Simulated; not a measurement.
# ZrTa, PBE: a self-consistent calculation at fixed positions

Program: an electronic-structure code (development build), plane waves with its own PAW datasets. The system is an isolated atom, molecule or cluster in a periodic box.

## Input

Lengths are in Å, energies in eV and positions fractional. Keys for the starting density, mixing and convergence are left out.

```yaml
crystal:
  lattice:
    - [12.732049, 0.0, 0.0]
    - [0.0, 14.54249, 0.0]
    - [0.0, 0.0, 11.775529]
  atoms:
    - { symbol: Zr, position: [0.597237186, 0.357846016, 0.557502962], spin: 4.0 }
    - { symbol: Ta, position: [0.402762814, 0.642153984, 0.442497038], spin: -2.0 }
kpoints:
  mp_grid: { grid: [1, 1, 1], shift: [0.0, 0.0, 0.0] }
magnetization:
  spin_polarized: true
scf:
  occupations: { method: gaussian, width: 0.0522 }
hamiltonian:
  pseudopotentials: { kind: paw }
  xc: pbe
basis:
  ecutwfc: 420
```

## Result

- Free energy: -14101.9292 eV per cell, -7050.9646 eV per atom (its zero depends on the PAW datasets)
- Valence electrons: 25
- Spin: collinear
- Total spin moment of the cell: about 0.7 μB

Electrons near each atom are the smooth valence density's integral over a sphere (radii in Å: Zr 1.40, Ta 1.40). The spheres may overlap, only waves up to 11 Å⁻¹ are summed, and the values aren't ionic charges. The spin moments are the program's own, from other spheres that don't overlap.

| Atom | Electrons | Spin moment, μB |
|---|---|---|
| Zr 1 | 9.94 | 3.29 |
| Ta 2 | 10.76 | -3.00 |

Long-wave Fourier components of the smooth valence density, as its integral over the cell times exp(-iG·r), in electrons:

| h k l | d, Å | Re | Im |
|---|---|---|---|
| 0 1 0 | 14.543 | -15.1 | 0.89 |
| 1 0 0 | 12.732 | -19.5 | -0.65 |
| 0 0 1 | 11.775 | -22.1 | -0.39 |
| 1 1 0 | 9.579 | 22.0 | -0.30 |
| 1 -1 0 | 9.579 | 1.56 | 1.10 |
| 0 1 1 | 9.152 | 19.6 | -0.54 |
| 0 1 -1 | 9.152 | 7.10 | -1.03 |
| 1 0 1 | 8.645 | 12.7 | 0.88 |
| 1 0 -1 | 8.645 | 21.8 | 0.26 |
| 1 1 1 | 7.431 | -21.6 | -0.08 |
| 1 1 -1 | 7.431 | -17.4 | 0.61 |
| 1 -1 1 | 7.431 | 6.25 | -1.01 |
| 1 -1 -1 | 7.431 | -9.04 | -0.93 |
| 0 2 0 | 7.271 | -4.57 | -1.01 |

A later search on this cell and these settings reached a state 33 meV per atom lower, so the state above isn't the ground state.
